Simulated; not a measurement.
# Rb2O6N2, PBE: a self-consistent calculation at fixed positions

Program: an electronic-structure code (development build), plane waves with its own PAW datasets. The cell is strained, with displaced atoms. It was generated, and needn't be a real material.

## Input

Lengths are in Å, energies in eV and positions fractional. Keys for the starting density, mixing and convergence are left out.

```yaml
crystal:
  lattice:
    - [5.674677, 0.033217, 0.121535]
    - [0.030368, 5.017548, -0.063866]
    - [0.102898, -0.059145, 4.747193]
  atoms:
    - { symbol: Rb, position: [0.994198, 0.495102, 0.597725] }
    - { symbol: Rb, position: [0.514049, 0.013981, 0.393289] }
    - { symbol: O, position: [0.011101, 0.03612, 0.268277] }
    - { symbol: O, position: [0.515129, 0.492714, 0.734827] }
    - { symbol: O, position: [0.240691, 0.980355, 0.844668] }
    - { symbol: O, position: [0.847093, 0.997818, 0.875634] }
    - { symbol: O, position: [0.675591, 0.477589, 0.140262] }
    - { symbol: O, position: [0.301065, 0.495337, 0.154531] }
    - { symbol: "N", position: [0.998285, 0.998412, 0.000991] }
    - { symbol: "N", position: [0.477183, 0.507251, 0.007629] }
kpoints:
  mp_grid: { grid: [3, 4, 4], shift: [0.5, 0.0, 0.5] }
magnetization:
  spin_polarized: false
scf:
  occupations: { method: fermi_dirac }
  lower_state_search: "off"
hamiltonian:
  pseudopotentials: { kind: paw }
  xc: pbe
basis:
  ecutwfc: 420
```

## Result

- Free energy: -10699.2016 eV per cell, -1069.9202 eV per atom (its zero depends on the PAW datasets)
- Energy extrapolated to zero smearing: -10699.2016 eV per cell
- Valence electrons: 64
- k-points at the start of the run: 24
- Spin: not polarised

Electrons near each atom are the smooth valence density's integral over a sphere (radii in Å: Rb 1.40, O 0.95, N 1.02). The spheres may overlap, only waves up to 11 Å⁻¹ are summed, and the values aren't ionic charges.

| Atom | Electrons |
|---|---|
| Rb 1 | 7.50 |
| Rb 2 | 7.51 |
| O 3 | 5.92 |
| O 4 | 5.87 |
| O 5 | 5.59 |
| O 6 | 6.44 |
| O 7 | 5.87 |
| O 8 | 6.09 |
| N 9 | 6.88 |
| N 10 | 6.57 |

Long-wave Fourier components of the smooth valence density, as the integral over the cell of the density times exp(-iG·r), in electrons:

| h k l | d, Å | Re | Im |
|---|---|---|---|
| 1 0 0 | 5.670 | -0.74 | -0.98 |
| 0 1 0 | 5.016 | -0.15 | -2.20 |
| 0 0 1 | 4.743 | 9.67 | -0.82 |
| 1 1 0 | 3.781 | 14.0 | -1.01 |
| 1 -1 0 | 3.733 | 11.8 | -0.48 |
| 1 0 1 | 3.718 | -0.10 | 1.12 |
| 1 0 -1 | 3.563 | -0.63 | -2.42 |
| 0 1 -1 | 3.491 | 2.70 | 0.96 |
| 0 1 1 | 3.403 | -1.76 | 0.42 |
| 1 -1 1 | 3.004 | 17.6 | -0.50 |
| 1 1 1 | 2.970 | 17.1 | -0.07 |
| 1 1 -1 | 2.943 | 14.4 | 0.72 |
| 1 -1 -1 | 2.868 | 11.5 | 0.91 |
| 2 0 0 | 2.835 | 9.56 | 1.56 |

This state isn't known to be the ground state.
